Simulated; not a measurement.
# TiCs2Cl6, r2SCAN: a self-consistent calculation at fixed positions

Program: an electronic-structure code (development build), plane waves with its own PAW datasets. The cell is a known structure type with other elements put in, then strained and with its atoms displaced. It was generated, and needn't be a real material.

## Input

Lengths are in Å, energies in eV and positions fractional. Keys for the starting density, mixing and convergence are left out.

```yaml
crystal:
  lattice:
    - [0.140679, 4.923537, 4.957413]
    - [5.295802, 0.072313, 5.025779]
    - [5.221465, 4.917566, 0.146651]
  atoms:
    - { symbol: Ti, position: [0.994286, 0.003068, 0.007273] }
    - { symbol: Cs, position: [0.245028, 0.233852, 0.274427] }
    - { symbol: Cs, position: [0.720549, 0.769511, 0.743506] }
    - { symbol: Cl, position: [0.739041, 0.234912, 0.23967] }
    - { symbol: Cl, position: [0.219179, 0.77558, 0.248397] }
    - { symbol: Cl, position: [0.227478, 0.764739, 0.767316] }
    - { symbol: Cl, position: [0.774314, 0.243812, 0.753729] }
    - { symbol: Cl, position: [0.237528, 0.231625, 0.759246] }
    - { symbol: Cl, position: [0.754391, 0.770641, 0.229504] }
kpoints:
  mp_grid: { grid: [3, 3, 3], shift: [0.5, 0.0, 0.5] }
magnetization:
  spin_polarized: false
scf:
  occupations: { method: cold, width: 0.2396 }
  lower_state_search: "off"
hamiltonian:
  pseudopotentials: { kind: paw }
  xc: r2scan
basis:
  ecutwfc: 500
```

## Result

- Free energy: -20396.3680 eV per cell, -2266.2631 eV per atom (its zero depends on the PAW datasets)
- Energy extrapolated to zero smearing: -20396.3680 eV per cell
- Valence electrons: 72
- k-points at the start of the run: 14
- Spin: not polarised

Electrons near each atom are the smooth valence density's integral over a sphere (radii in Å: Ti 1.40, Cs 1.40, Cl 1.28). The spheres may overlap, only waves up to 11 Å⁻¹ are summed, and the values aren't ionic charges.

| Atom | Electrons |
|---|---|
| Ti 1 | 11.02 |
| Cs 2 | 6.70 |
| Cs 3 | 6.70 |
| Cl 4 | 6.25 |
| Cl 5 | 6.27 |
| Cl 6 | 6.24 |
| Cl 7 | 6.26 |
| Cl 8 | 6.26 |
| Cl 9 | 6.26 |

Long-wave Fourier components of the smooth valence density, as the integral over the cell of the density times exp(-iG·r), in electrons:

| h k l | d, Å | Re | Im |
|---|---|---|---|
| 1 1 1 | 5.900 | 14.6 | -0.05 |
| 0 1 0 | 5.785 | 15.1 | -0.29 |
| 1 0 0 | 5.689 | 12.0 | 0.36 |
| 0 0 1 | 5.676 | 11.0 | -0.32 |
| 0 1 1 | 5.184 | 8.98 | -0.04 |
| 1 1 0 | 4.915 | 9.03 | -0.44 |
| 1 0 1 | 4.884 | 9.24 | 0.74 |
| 1 2 1 | 3.645 | 7.91 | -2.23 |
| 1 1 2 | 3.578 | 7.50 | -0.02 |
| 1 -1 0 | 3.533 | 7.51 | 0.09 |
| 1 0 -1 | 3.494 | 7.14 | 1.16 |
| 2 1 1 | 3.491 | 7.27 | 2.34 |
| 0 1 -1 | 3.438 | 7.19 | 1.53 |
| 1 2 2 | 3.147 | 5.50 | -0.80 |

This state isn't known to be the ground state.
